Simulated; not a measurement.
# Li2Er2O4, a composed functional: a self-consistent calculation at fixed positions

Program: an electronic-structure code (development build), plane waves with its own PAW datasets. The cell matches entry 4002498 of the Crystallography Open Database, at 0.979 times its volume per atom.

## Input

Lengths are in Å, energies in eV and positions fractional. Keys for the starting density, mixing and convergence are left out.

```yaml
crystal:
  lattice:
    - [0.0, 4.397697, 0.0]
    - [4.397697, 0.0, 0.0]
    - [2.198849, 2.198849, -5.074266]
  atoms:
    - { symbol: Li, position: [0.5, 0.5, 0.0] }
    - { symbol: Li, position: [0.25, 0.75, 0.5] }
    - { symbol: Er, position: [0.0, 0.0, 0.0] }
    - { symbol: Er, position: [0.75, 0.25, 0.5] }
    - { symbol: O, position: [0.2234, 0.2234, 0.5532] }
    - { symbol: O, position: [0.9734, 0.4734, 0.0532] }
    - { symbol: O, position: [0.5266, 0.0266, 0.9468] }
    - { symbol: O, position: [0.7766, 0.7766, 0.4468] }
kpoints:
  mp_grid: { grid: [5, 5, 4], shift: [0.0, 0.0, 0.5] }
magnetization:
  spin_polarized: false
scf:
  occupations: { method: cold, width: 0.0901 }
  lower_state_search: "off"
hamiltonian:
  pseudopotentials: { kind: paw }
  xc: { exchange: b88, correlation: lyp }
basis:
  ecutwfc: 420
```

## Result

- Free energy: -26916.2035 eV per cell, -3364.5254 eV per atom (its zero depends on the PAW datasets)
- Energy extrapolated to zero smearing: -26916.2095 eV per cell
- Valence electrons: 74
- k-points at the start of the run: 30
- Spin: not polarised

Electrons near each atom are the smooth valence density's integral over a sphere (radii in Å: Li 1.40, Er 1.40, O 0.95). The spheres may overlap, only waves up to 11 Å⁻¹ are summed, and the values aren't ionic charges.

| Atom | Electrons |
|---|---|
| Li 1 | 2.84 |
| Li 2 | 2.84 |
| Er 3 | 20.32 |
| Er 4 | 20.32 |
| O 5 | 5.71 |
| O 6 | 5.71 |
| O 7 | 5.71 |
| O 8 | 5.71 |

Long-wave Fourier components of the smooth valence density, as its integral over the cell times exp(-iG·r), in electrons:

| h k l | d, Å | Re | Im |
|---|---|---|---|
| 0 1 0 | 4.035 | 16.6 | -16.6 |
| 0 1 1 | 4.035 | 16.6 | 16.6 |
| 1 0 0 | 4.035 | 16.6 | 16.6 |
| 1 0 1 | 4.035 | 16.6 | -16.6 |
| 0 1 2 | 2.681 | 7.61 | -7.61 |
| 0 1 -1 | 2.681 | 7.61 | 7.61 |
| 1 0 2 | 2.681 | 7.61 | 7.61 |
| 1 0 -1 | 2.681 | 7.61 | -7.61 |
| 1 1 0 | 2.651 | 14.4 | 0.00 |
| 1 1 2 | 2.651 | 14.4 | 0.00 |
| 1 -1 1 | 2.651 | 14.4 | 0.00 |
| 1 -1 -1 | 2.651 | 14.4 | 0.00 |
| 0 0 2 | 2.537 | 41.9 | 0.00 |
| 0 2 1 | 2.199 | 39.6 | 0.00 |

This state isn't known to be the ground state.
